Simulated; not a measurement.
# Te2PRb4, r2SCAN: a self-consistent calculation at fixed positions

Program: an electronic-structure code (development build), plane waves with its own PAW datasets. The cell is a known structure type with other elements put in, then strained and with its atoms displaced. It was generated, and needn't be a real material.

## Input

Lengths are in Å, energies in eV and positions fractional. Keys for the starting density, mixing and convergence are left out.

```yaml
crystal:
  lattice:
    - [0.120186, 5.546848, 0.054833]
    - [5.579719, 0.120186, 0.228826]
    - [2.48742, 2.746645, -8.486539]
  atoms:
    - { symbol: Te, position: [0.33626, 0.309524, 0.317244] }
    - { symbol: Te, position: [0.664221, 0.614375, 0.69424] }
    - { symbol: P, position: [0.996888, 0.995266, 0.978144] }
    - { symbol: Rb, position: [0.117076, 0.146602, 0.680781] }
    - { symbol: Rb, position: [0.86038, 0.856072, 0.31311] }
    - { symbol: Rb, position: [0.545405, 0.959848, 0.982515] }
    - { symbol: Rb, position: [0.975203, 0.500734, 0.009323] }
kpoints:
  mp_grid: { grid: [4, 4, 2], shift: [0.0, 0.0, 0.0] }
magnetization:
  spin_polarized: false
scf:
  occupations: { method: fermi_dirac }
  lower_state_search: "off"
hamiltonian:
  pseudopotentials: { kind: paw }
  xc: r2scan
basis:
  ecutwfc: 500
```

## Result

- Free energy: -27860.6703 eV per cell, -3980.0958 eV per atom (its zero depends on the PAW datasets)
- Energy extrapolated to zero smearing: -27860.5220 eV per cell
- Valence electrons: 73
- k-points at the start of the run: 20
- Spin: not polarised

Electrons near each atom are the smooth valence density's integral over a sphere (radii in Å: Te 1.40, P 1.39, Rb 1.40). The spheres may overlap, only waves up to 11 Å⁻¹ are summed, and the values aren't ionic charges.

| Atom | Electrons |
|---|---|
| Te 1 | 14.07 |
| Te 2 | 14.09 |
| P 3 | 4.53 |
| Rb 4 | 7.57 |
| Rb 5 | 7.50 |
| Rb 6 | 7.61 |
| Rb 7 | 7.57 |

Long-wave Fourier components of the smooth valence density, as its integral over the cell times exp(-iG·r), in electrons:

| h k l | d, Å | Re | Im |
|---|---|---|---|
| 0 0 1 | 8.605 | 2.57 | 1.33 |
| 0 1 0 | 5.424 | -3.20 | -1.90 |
| 1 0 0 | 5.302 | -0.56 | 3.66 |
| 1 0 1 | 5.249 | -7.14 | 3.42 |
| 0 1 1 | 5.169 | -4.51 | 0.52 |
| 0 0 2 | 4.303 | -10.6 | 2.47 |
| 0 1 -1 | 4.168 | 14.4 | 6.83 |
| 1 0 -1 | 4.021 | 16.0 | 3.26 |
| 1 1 1 | 4.011 | 25.4 | 5.14 |
| 1 0 2 | 3.952 | 14.2 | -1.45 |
| 1 -1 0 | 3.846 | 25.5 | -2.70 |
| 0 1 2 | 3.838 | 13.4 | 7.32 |
| 1 1 0 | 3.740 | -18.0 | -2.74 |
| 1 -1 1 | 3.571 | -18.5 | 3.24 |

This state isn't known to be the ground state.
